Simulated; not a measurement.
# Sr2B4Ir4, r2SCAN +U: a self-consistent calculation at fixed positions

Program: an electronic-structure code (development build), plane waves with its own PAW datasets. The cell is a slab in vacuum. It was generated, and needn't be a real material.

## Input

Lengths are in Å, energies in eV and positions fractional. Keys for the starting density, mixing and convergence are left out.

```yaml
crystal:
  lattice:
    - [6.963935, 0.0, 0.0]
    - [0.014135, 5.802354, 0.0]
    - [0.0, 0.0, 12.324783]
  atoms:
    - { symbol: Sr, position: [0.210348, 0.246827, 0.138607] }
    - { symbol: Sr, position: [0.719072, 0.000456, 0.140206] }
    - { symbol: B, position: [0.354792, 0.747513, 0.242697] }
    - { symbol: B, position: [0.058879, 0.750891, 0.04127] }
    - { symbol: B, position: [0.566768, 0.502139, 0.035674] }
    - { symbol: B, position: [0.856332, 0.487523, 0.232968] }
    - { symbol: Ir, position: [0.068205, 0.745284, 0.21235], spin: 1.0 }
    - { symbol: Ir, position: [0.36595, 0.746737, 0.070016], spin: 1.0 }
    - { symbol: Ir, position: [0.857684, 0.49263, 0.069318], spin: 1.0 }
    - { symbol: Ir, position: [0.5569, 0.491242, 0.21263], spin: 1.0 }
kpoints:
  mp_grid: { grid: [3, 3, 1], shift: [0.0, 0.0, 0.0] }
magnetization:
  spin_polarized: true
scf:
  occupations: { method: fermi_dirac }
hamiltonian:
  pseudopotentials: { kind: paw }
  xc: r2scan
  hubbard:
    projectors: all-electron-ortho-atomic
    sites: [{ species: Ir, l: d, u_eff: 3.13 }]
basis:
  ecutwfc: 500
```

## Result

- Free energy: -55518.0936 eV per cell, -5551.8094 eV per atom (its zero depends on the PAW datasets)
- Energy extrapolated to zero smearing: -55518.0618 eV per cell
- Valence electrons: 100
- k-points at the start of the run: 5
- Spin: collinear, with every site's spin moment under 0.01 μB

Electrons near each atom are the smooth valence density's integral over a sphere (radii in Å: Sr 1.40, B 1.15, Ir 1.40). The spheres may overlap, only waves up to 11 Å⁻¹ are summed, and the values aren't ionic charges.

| Atom | Electrons |
|---|---|
| Sr 1 | 8.08 |
| Sr 2 | 8.08 |
| B 3 | 2.92 |
| B 4 | 2.81 |
| B 5 | 2.88 |
| B 6 | 2.95 |
| Ir 7 | 16.38 |
| Ir 8 | 16.35 |
| Ir 9 | 16.43 |
| Ir 10 | 16.33 |

Long-wave Fourier components of the smooth valence density, as its integral over the cell times exp(-iG·r), in electrons:

| h k l | d, Å | Re | Im |
|---|---|---|---|
| 0 0 1 | 12.325 | 55.4 | -67.3 |
| 1 0 0 | 6.964 | -0.51 | -0.29 |
| 0 0 2 | 6.162 | -10.8 | -55.0 |
| 1 0 1 | 6.063 | -0.88 | 0.74 |
| 1 0 -1 | 6.063 | 0.50 | 0.19 |
| 0 1 0 | 5.802 | -27.1 | 24.9 |
| 0 1 1 | 5.250 | 1.66 | 30.4 |
| 0 1 -1 | 5.250 | -30.2 | -4.37 |
| 1 0 2 | 4.615 | 0.12 | 1.09 |
| 1 0 -2 | 4.615 | -0.12 | 1.22 |
| 1 1 0 | 4.463 | 15.6 | -8.27 |
| 1 -1 0 | 4.452 | -8.91 | -13.1 |
| 0 1 2 | 4.224 | 12.2 | 8.94 |
| 0 1 -2 | 4.224 | -7.51 | -12.9 |

This state isn't known to be the ground state.
